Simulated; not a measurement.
# AgY, r2SCAN: a self-consistent calculation at fixed positions

Program: an electronic-structure code (development build), plane waves with its own PAW datasets. The cell is strained, with displaced atoms. It was generated, and needn't be a real material.

## Input

Lengths are in Å, energies in eV and positions fractional. Keys for the starting density, mixing and convergence are left out.

```yaml
crystal:
  lattice:
    - [3.578108, 0.024868, -0.002676]
    - [0.024868, 3.621634, 0.006427]
    - [-0.002676, 0.006427, 3.595063]
  atoms:
    - { symbol: Ag, position: [0.044878, 0.021495, 0.887194] }
    - { symbol: "Y", position: [0.52055, 0.598799, 0.533803] }
kpoints:
  mp_grid: { grid: [5, 5, 5], shift: [0.0, 0.0, 0.5] }
magnetization:
  spin_polarized: false
scf:
  occupations: { method: cold, width: 0.2322 }
  lower_state_search: "off"
hamiltonian:
  pseudopotentials: { kind: paw }
  xc: r2scan
basis:
  ecutwfc: 500
```

## Result

- Free energy: -11463.7163 eV per cell, -5731.8582 eV per atom (its zero depends on the PAW datasets)
- Energy extrapolated to zero smearing: -11463.7146 eV per cell
- Valence electrons: 30
- k-points at the start of the run: 63
- Spin: not polarised

Electrons near each atom are the smooth valence density's integral over a sphere (radii in Å: Ag 1.40, Y 1.40). The spheres may overlap, only waves up to 11 Å⁻¹ are summed, and the values aren't ionic charges.

| Atom | Electrons |
|---|---|
| Ag 1 | 18.26 |
| Y 2 | 8.92 |

Long-wave Fourier components of the smooth valence density, as the integral over the cell of the density times exp(-iG·r), in electrons:

| h k l | d, Å | Re | Im |
|---|---|---|---|
| 0 1 0 | 3.621 | 9.00 | 1.78 |
| 0 0 1 | 3.595 | 4.65 | 10.6 |
| 1 0 0 | 3.578 | 7.42 | -3.15 |
| 1 1 0 | 2.563 | 13.2 | -7.37 |
| 0 1 1 | 2.556 | 12.1 | 2.87 |
| 0 1 -1 | 2.547 | 11.2 | -9.88 |
| 1 0 -1 | 2.538 | 10.2 | -8.80 |
| 1 0 1 | 2.534 | 13.9 | 3.12 |
| 1 -1 0 | 2.528 | 14.4 | 0.36 |
| 1 1 1 | 2.088 | 6.51 | 5.14 |
| 1 1 -1 | 2.086 | 1.02 | -6.25 |
| 1 -1 -1 | 2.071 | 3.21 | -8.55 |
| 1 -1 1 | 2.064 | 4.30 | 3.72 |
| 0 2 0 | 1.811 | 7.64 | -4.01 |

This state isn't known to be the ground state.
